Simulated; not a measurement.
# P2Si2Lu, PBE: a self-consistent calculation at fixed positions

Program: an electronic-structure code (development build), plane waves with its own PAW datasets. The cell is a known structure type with other elements put in, then strained and with its atoms displaced. It was generated, and needn't be a real material.

## Input

Lengths are in Å, energies in eV and positions fractional. Keys for the starting density, mixing and convergence are left out.

```yaml
crystal:
  lattice:
    - [-0.055436, 4.23818, -0.09402]
    - [4.214348, -0.055436, 0.0004]
    - [2.078974, 2.204615, -4.967965]
  atoms:
    - { symbol: P, position: [0.75349, 0.258266, 0.498924] }
    - { symbol: P, position: [0.247913, 0.751852, 0.500385] }
    - { symbol: Si, position: [0.3656, 0.391374, 0.245164] }
    - { symbol: Si, position: [0.629812, 0.621276, 0.751479] }
    - { symbol: Lu, position: [0.003513, 0.995146, 0.994827] }
kpoints:
  mp_grid: { grid: [5, 5, 4], shift: [0.5, 0.0, 0.0] }
magnetization:
  spin_polarized: false
scf:
  occupations: { method: fermi_dirac, width: 0.0288 }
  lower_state_search: "off"
hamiltonian:
  pseudopotentials: { kind: paw }
  xc: pbe
basis:
  ecutwfc: 420
```

## Result

- Free energy: -17515.1634 eV per cell, -3503.0327 eV per atom (its zero depends on the PAW datasets)
- Energy extrapolated to zero smearing: -17515.1586 eV per cell
- Valence electrons: 43
- k-points at the start of the run: 51
- Spin: not polarised

Electrons near each atom are the smooth valence density's integral over a sphere (radii in Å: P 1.39, Si 1.40, Lu 1.40). The spheres may overlap, only waves up to 11 Å⁻¹ are summed, and the values aren't ionic charges.

| Atom | Electrons |
|---|---|
| P 1 | 4.66 |
| P 2 | 4.66 |
| Si 3 | 3.55 |
| Si 4 | 3.56 |
| Lu 5 | 22.75 |

Long-wave Fourier components of the smooth valence density, as its integral over the cell times exp(-iG·r), in electrons:

| h k l | d, Å | Re | Im |
|---|---|---|---|
| 0 0 1 | 4.917 | 14.4 | 0.68 |
| 1 0 1 | 3.954 | 16.6 | 0.13 |
| 0 1 1 | 3.874 | 16.9 | 1.31 |
| 0 1 0 | 3.872 | 16.5 | 0.71 |
| 1 0 0 | 3.826 | 16.9 | -0.47 |
| 1 -1 0 | 3.026 | 15.8 | -0.89 |
| 1 1 1 | 2.948 | 15.5 | 0.79 |
| 1 0 2 | 2.651 | 16.7 | 0.71 |
| 1 -1 1 | 2.615 | 18.3 | -0.23 |
| 0 1 2 | 2.588 | 16.3 | 1.47 |
| 0 1 -1 | 2.587 | 16.4 | -0.07 |
| 1 1 2 | 2.565 | 17.8 | 1.06 |
| 1 -1 -1 | 2.542 | 17.5 | -1.26 |
| 1 0 -1 | 2.537 | 16.0 | -0.84 |

This state isn't known to be the ground state.
